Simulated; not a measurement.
# Na4Ag2As2, a composed functional: a self-consistent calculation at fixed positions

Program: an electronic-structure code (development build), plane waves with its own PAW datasets. The cell is strained, with displaced atoms. It was generated, and needn't be a real material.

## Input

Lengths are in Å, energies in eV and positions fractional. Keys for the starting density, mixing and convergence are left out.

```yaml
crystal:
  lattice:
    - [4.357859, 3.754185, 0.026106]
    - [4.287965, -3.67071, -0.286829]
    - [0.165807, -0.237678, -5.743475]
  atoms:
    - { symbol: Na, position: [0.694483, 0.977249, 0.712173] }
    - { symbol: Na, position: [0.343966, 0.06105, 0.203813] }
    - { symbol: Na, position: [0.94246, 0.688699, 0.28352] }
    - { symbol: Na, position: [0.064282, 0.303494, 0.769055] }
    - { symbol: Ag, position: [0.463421, 0.510734, 0.988552] }
    - { symbol: Ag, position: [0.492423, 0.512322, 0.5079] }
    - { symbol: As, position: [0.199469, 0.770649, 0.757974] }
    - { symbol: As, position: [0.810954, 0.194299, 0.236907] }
kpoints:
  mp_grid: { grid: [3, 3, 3], shift: [0.0, 0.5, 0.5] }
magnetization:
  spin_polarized: false
scf:
  occupations: { method: cold, width: 0.1053 }
  lower_state_search: "off"
hamiltonian:
  pseudopotentials: { kind: paw }
  xc: { exchange: rpw86, correlation: none }
basis:
  ecutwfc: 420
```

## Result

- Free energy: -30766.9187 eV per cell, -3845.8648 eV per atom (its zero depends on the PAW datasets)
- Energy extrapolated to zero smearing: -30766.9187 eV per cell
- Valence electrons: 104
- k-points at the start of the run: 14
- Spin: not polarised

Electrons near each atom are the smooth valence density's integral over a sphere (radii in Å: Na 1.40, Ag 1.40, As 1.40). The spheres may overlap, only waves up to 11 Å⁻¹ are summed, and the values aren't ionic charges.

| Atom | Electrons |
|---|---|
| Na 1 | 8.27 |
| Na 2 | 8.29 |
| Na 3 | 8.29 |
| Na 4 | 8.31 |
| Ag 5 | 18.24 |
| Ag 6 | 18.04 |
| As 7 | 14.25 |
| As 8 | 13.99 |

Long-wave Fourier components of the smooth valence density, as the integral over the cell of the density times exp(-iG·r), in electrons:

| h k l | d, Å | Re | Im |
|---|---|---|---|
| 0 0 1 | 5.721 | 1.42 | 2.24 |
| 1 0 0 | 5.684 | -16.2 | -4.31 |
| 0 1 0 | 5.558 | -17.3 | 1.08 |
| 1 1 0 | 4.316 | 34.9 | 6.30 |
| 0 1 1 | 4.207 | -12.6 | -7.43 |
| 1 0 -1 | 4.084 | -15.8 | -5.61 |
| 1 0 1 | 3.983 | 15.1 | -7.63 |
| 0 1 -1 | 3.797 | 13.6 | -0.31 |
| 1 -1 0 | 3.702 | 6.42 | 8.73 |
| 1 1 1 | 3.550 | -1.40 | 2.29 |
| 1 1 -1 | 3.350 | 2.85 | -5.33 |
| 1 -1 -1 | 3.235 | 13.3 | 0.85 |
| 1 -1 1 | 2.995 | -16.3 | 1.71 |
| 0 0 2 | 2.860 | -18.7 | -2.43 |

This state isn't known to be the ground state.
